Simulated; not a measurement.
# O3PbTi, PBEsol with spin-orbit coupling: a self-consistent calculation at fixed positions

Program: an electronic-structure code (development build), plane waves with its own PAW datasets. The cell matches entry 1521255 of the Crystallography Open Database, at 1.000 times its volume per atom.

## Input

Lengths are in Å, energies in eV and positions fractional. Keys for the starting density, mixing and convergence are left out.

```yaml
crystal:
  lattice:
    - [3.9039, 0.0, 0.0]
    - [0.0, 3.9039, 0.0]
    - [0.0, 0.0, 4.1348]
  atoms:
    - { symbol: O, position: [0.5, 0.0, 0.613] }
    - { symbol: O, position: [0.0, 0.5, 0.613] }
    - { symbol: O, position: [0.5, 0.5, 0.1339] }
    - { symbol: Pb, position: [0.0, 0.0, 0.0] }
    - { symbol: Ti, position: [0.5, 0.5, 0.5281], spin: 1, spin_axis: [0.0, 0.0, 1.0] }
kpoints:
  mp_grid: { grid: [5, 5, 4], shift: [0.0, 0.0, 0.0] }
magnetization:
  noncollinear: true
  spin_orbit: true
scf:
  occupations: { method: fermi_dirac, width: 0.0159 }
hamiltonian:
  pseudopotentials: { kind: paw_fr }
  xc: pbesol
basis:
  ecutwfc: 420
```

## Result

- Free energy: -15952.8780 eV per cell, -3190.5756 eV per atom (its zero depends on the PAW datasets)
- Energy extrapolated to zero smearing: -15952.8780 eV per cell
- Valence electrons: 44
- k-points at the start of the run: 19
- Spin: spinor wavefunctions, with every site's spin moment under 0.01 μB

Electrons near each atom are the smooth valence density's integral over a sphere (radii in Å: O 0.95, Pb 1.40, Ti 1.40). The spheres may overlap, only waves up to 11 Å⁻¹ are summed, and the values aren't ionic charges.

| Atom | Electrons |
|---|---|
| O 1 | 5.68 |
| O 2 | 5.68 |
| O 3 | 5.78 |
| Pb 4 | 11.85 |
| Ti 5 | 12.55 |

Long-wave Fourier components of the smooth valence density, as its integral over the cell times exp(-iG·r), in electrons:

| h k l | d, Å | Re | Im |
|---|---|---|---|
| 0 0 1 | 4.135 | -3.50 | 4.41 |
| 0 1 0 | 3.904 | -4.33 | 0.00 |
| 1 0 0 | 3.904 | -4.33 | 0.00 |
| 0 1 1 | 2.839 | 10.9 | 2.00 |
| 0 1 -1 | 2.839 | 10.9 | -2.00 |
| 1 0 1 | 2.839 | 10.9 | 2.00 |
| 1 0 -1 | 2.839 | 10.9 | -2.00 |
| 1 1 0 | 2.760 | 9.29 | 0.00 |
| 1 -1 0 | 2.760 | 9.29 | 0.00 |
| 1 1 1 | 2.296 | 7.60 | -6.41 |
| 1 1 -1 | 2.296 | 7.60 | 6.41 |
| 1 -1 1 | 2.296 | 7.60 | -6.41 |
| 1 -1 -1 | 2.296 | 7.60 | 6.41 |
| 0 0 2 | 2.067 | 9.73 | -11.1 |

This state isn't known to be the ground state.
